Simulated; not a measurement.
# Ba2Ru2Na2H6, a composed functional: a self-consistent calculation at fixed positions

Program: an electronic-structure code (development build), plane waves with its own PAW datasets. The cell is a known structure type with other elements put in, at an estimated volume. It was generated, and needn't be a real material.

## Input

Lengths are in Å, energies in eV and positions fractional. Keys for the starting density, mixing and convergence are left out.

```yaml
crystal:
  lattice:
    - [3.061482, 5.30264, 0.0]
    - [-3.061482, 5.30264, 0.0]
    - [0.0, 0.0, 6.136125]
  atoms:
    - { symbol: Ba, position: [0.6667, 0.6666, 0.25] }
    - { symbol: Ba, position: [0.3334, 0.3333, 0.75] }
    - { symbol: Ru, position: [0.3333, 0.3334, 0.25] }
    - { symbol: Ru, position: [0.6666, 0.6667, 0.75] }
    - { symbol: Na, position: [0.0, 0.0, 0.0] }
    - { symbol: Na, position: [0.0, 0.0, 0.5] }
    - { symbol: H, position: [0.1563, 0.1562, 0.25] }
    - { symbol: H, position: [0.8438, 0.3125, 0.75] }
    - { symbol: H, position: [0.6875, 0.1563, 0.25] }
    - { symbol: H, position: [0.8437, 0.8438, 0.75] }
    - { symbol: H, position: [0.1562, 0.6875, 0.25] }
    - { symbol: H, position: [0.3125, 0.8437, 0.75] }
kpoints:
  mp_grid: { grid: [4, 4, 3], shift: [0.0, 0.0, 0.5] }
magnetization:
  spin_polarized: false
scf:
  occupations: { method: fermi_dirac }
  lower_state_search: "off"
hamiltonian:
  pseudopotentials: { kind: paw }
  xc: { exchange: { slater: 0.51, rpw86: 0.49 }, correlation: lyp }
basis:
  ecutwfc: 420
```

## Result

- Free energy: -26370.8358 eV per cell, -2197.5696 eV per atom (its zero depends on the PAW datasets)
- Energy extrapolated to zero smearing: -26370.6740 eV per cell
- Valence electrons: 76
- k-points at the start of the run: 20
- Spin: not polarised

Electrons near each atom are the smooth valence density's integral over a sphere (radii in Å: Ba 1.40, Ru 1.40, Na 1.40, H 0.66). The spheres may overlap, only waves up to 11 Å⁻¹ are summed, and the values aren't ionic charges.

| Atom | Electrons |
|---|---|
| Ba 1 | 7.38 |
| Ba 2 | 7.38 |
| Ru 3 | 14.97 |
| Ru 4 | 14.97 |
| Na 5 | 8.36 |
| Na 6 | 8.36 |
| H 7 | 0.63 |
| H 8 | 0.63 |
| H 9 | 0.63 |
| H 10 | 0.63 |
| H 11 | 0.63 |
| H 12 | 0.63 |

Long-wave Fourier components of the smooth valence density, as its integral over the cell times exp(-iG·r), in electrons:

| h k l | d, Å | Re | Im |
|---|---|---|---|
| 0 1 0 | 5.303 | -3.13 | 0.00 |
| 1 0 0 | 5.303 | -3.13 | 0.00 |
| 1 1 0 | 5.303 | -3.12 | 0.00 |
| 0 1 1 | 4.012 | -12.9 | 0.01 |
| 0 1 -1 | 4.012 | 12.9 | -0.01 |
| 1 0 1 | 4.012 | -12.9 | -0.01 |
| 1 0 -1 | 4.012 | 12.9 | 0.01 |
| 1 1 1 | 4.012 | 12.9 | 0.00 |
| 1 1 -1 | 4.012 | -12.9 | 0.00 |
| 0 0 2 | 3.068 | -17.4 | 0.00 |
| 1 -1 0 | 3.062 | 38.8 | 0.01 |
| 1 2 0 | 3.062 | 38.8 | 0.00 |
| 2 1 0 | 3.062 | 38.8 | 0.00 |
| 0 1 2 | 2.656 | 22.7 | 0.00 |

This state isn't known to be the ground state.
